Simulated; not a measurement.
# Ag2Se2K2, PBE with spin-orbit coupling: a self-consistent calculation at fixed positions

Program: an electronic-structure code (development build), plane waves with its own PAW datasets. The cell is strained, with displaced atoms. It was generated, and needn't be a real material. It carries a charge of -2 e.

## Input

Lengths are in Å, energies in eV and positions fractional. Keys for the starting density, mixing and convergence are left out.

```yaml
crystal:
  lattice:
    - [4.4649, -0.000584, -0.000205]
    - [-0.000584, 4.465248, 0.000198]
    - [-0.000344, 0.000332, 7.497149]
  atoms:
    - { symbol: Ag, position: [0.109227, 0.01131, 0.96739] }
    - { symbol: Ag, position: [0.519695, 0.492443, 0.038724] }
    - { symbol: Se, position: [0.015533, 0.551394, 0.195018] }
    - { symbol: Se, position: [0.490993, 0.998335, 0.785499] }
    - { symbol: K, position: [0.978611, 0.487179, 0.687565] }
    - { symbol: K, position: [0.417684, 0.014356, 0.322226] }
kpoints:
  mp_grid: { grid: [4, 4, 3], shift: [0.5, 0.5, 0.0] }
magnetization:
  noncollinear: true
  spin_orbit: true
scf:
  occupations: { method: gaussian, width: 0.2386 }
hamiltonian:
  pseudopotentials: { kind: paw_fr }
  xc: pbe
total_charge: -2
basis:
  ecutwfc: 420
```

## Result

- Free energy: -29180.5698 eV per cell, -4863.4283 eV per atom (its zero depends on the PAW datasets)
- Energy extrapolated to zero smearing: -29180.5128 eV per cell
- Valence electrons: 90
- k-points at the start of the run: 24
- Spin: spinor wavefunctions, with every site's spin moment under 0.01 μB

Electrons near each atom are the smooth valence density's integral over a sphere (radii in Å: Ag 1.40, Se 1.40, K 1.40). The spheres may overlap, only waves up to 11 Å⁻¹ are summed, and the values aren't ionic charges.

| Atom | Electrons |
|---|---|
| Ag 1 | 18.50 |
| Ag 2 | 18.32 |
| Se 3 | 15.28 |
| Se 4 | 15.45 |
| K 5 | 7.99 |
| K 6 | 8.02 |

Long-wave Fourier components of the smooth valence density, as the integral over the cell of the density times exp(-iG·r), in electrons:

| h k l | d, Å | Re | Im |
|---|---|---|---|
| 0 0 1 | 7.497 | 36.2 | 0.05 |
| 0 1 0 | 4.465 | 0.66 | 1.39 |
| 1 0 0 | 4.465 | -2.69 | -12.4 |
| 0 1 1 | 3.837 | 2.13 | 18.9 |
| 1 0 -1 | 3.836 | 0.04 | 0.96 |
| 0 1 -1 | 3.836 | -5.12 | -18.8 |
| 1 0 1 | 3.836 | -3.14 | -14.8 |
| 0 0 2 | 3.749 | -2.58 | -3.06 |
| 1 -1 0 | 3.158 | -8.20 | -16.1 |
| 1 1 0 | 3.157 | -8.87 | -9.42 |
| 1 -1 -1 | 2.910 | 22.5 | -6.20 |
| 1 -1 1 | 2.910 | 16.3 | -11.0 |
| 1 1 -1 | 2.909 | 13.4 | -3.83 |
| 1 1 1 | 2.909 | 24.3 | -9.41 |

This state isn't known to be the ground state.
